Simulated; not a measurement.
# Ba2Cu3Br2O4, PBE with spin-orbit coupling: a self-consistent calculation at fixed positions

Program: an electronic-structure code (development build), plane waves with its own PAW datasets. The cell matches entry 2002310 of the Crystallography Open Database, at 0.972 times its volume per atom.

## Input

Lengths are in Å, energies in eV and positions fractional. Keys for the starting density, mixing and convergence are left out.

```yaml
crystal:
  lattice:
    - [0.0, 5.48847, 0.0]
    - [5.48847, 0.0, 0.0]
    - [2.744235, 2.744235, -7.21179]
  atoms:
    - { symbol: Ba, position: [0.365, 0.365, 0.27] }
    - { symbol: Ba, position: [0.635, 0.635, 0.73] }
    - { symbol: Cu, position: [0.5, 0.0, 0.0] }
    - { symbol: Cu, position: [0.0, 0.5, 0.0] }
    - { symbol: Cu, position: [0.0, 0.0, 0.0] }
    - { symbol: Br, position: [0.75, 0.25, 0.5] }
    - { symbol: Br, position: [0.25, 0.75, 0.5] }
    - { symbol: O, position: [0.25, 0.25, 0.0] }
    - { symbol: O, position: [0.25, 0.75, 0.0] }
    - { symbol: O, position: [0.75, 0.75, 0.0] }
    - { symbol: O, position: [0.75, 0.25, 0.0] }
kpoints:
  mp_grid: { grid: [4, 4, 3], shift: [0.0, 0.0, 0.0] }
magnetization:
  noncollinear: true
  spin_orbit: true
scf:
  occupations: { method: fermi_dirac }
hamiltonian:
  pseudopotentials: { kind: paw_fr }
  xc: pbe
total_charge: -2
basis:
  ecutwfc: 420
```

## Result

- Free energy: -39609.4600 eV per cell, -3600.8600 eV per atom (its zero depends on the PAW datasets)
- Energy extrapolated to zero smearing: -39609.4061 eV per cell
- Valence electrons: 117
- k-points at the start of the run: 17
- Spin: spinor wavefunctions, with every site's spin moment under 0.01 μB

Electrons near each atom are the smooth valence density's integral over a sphere (radii in Å: Ba 1.40, Cu 1.40, Br 1.40, O 0.95). The spheres may overlap, only waves up to 11 Å⁻¹ are summed, and the values aren't ionic charges.

| Atom | Electrons |
|---|---|
| Ba 1 | 7.49 |
| Ba 2 | 7.49 |
| Cu 3 | 19.36 |
| Cu 4 | 19.36 |
| Cu 5 | 19.35 |
| Br 6 | 6.25 |
| Br 7 | 6.25 |
| O 8 | 5.71 |
| O 9 | 5.71 |
| O 10 | 5.71 |
| O 11 | 5.71 |

Long-wave Fourier components of the smooth valence density, as its integral over the cell times exp(-iG·r), in electrons:

| h k l | d, Å | Re | Im |
|---|---|---|---|
| 0 0 1 | 7.212 | 63.3 | 0.00 |
| 0 1 0 | 5.130 | 8.37 | 0.00 |
| 0 1 1 | 5.130 | 8.37 | 0.00 |
| 1 0 0 | 5.130 | 8.37 | 0.00 |
| 1 0 1 | 5.130 | 8.37 | 0.00 |
| 1 1 1 | 3.881 | -14.3 | 0.00 |
| 1 -1 0 | 3.881 | -14.3 | 0.00 |
| 0 1 2 | 3.616 | 23.3 | 0.00 |
| 0 1 -1 | 3.616 | 23.3 | 0.00 |
| 1 0 2 | 3.616 | 23.3 | 0.00 |
| 1 0 -1 | 3.616 | 23.3 | 0.00 |
| 0 0 2 | 3.606 | 65.5 | 0.00 |
| 1 1 0 | 3.417 | -9.20 | 0.00 |
| 1 1 2 | 3.417 | -9.20 | 0.00 |

This state isn't known to be the ground state.
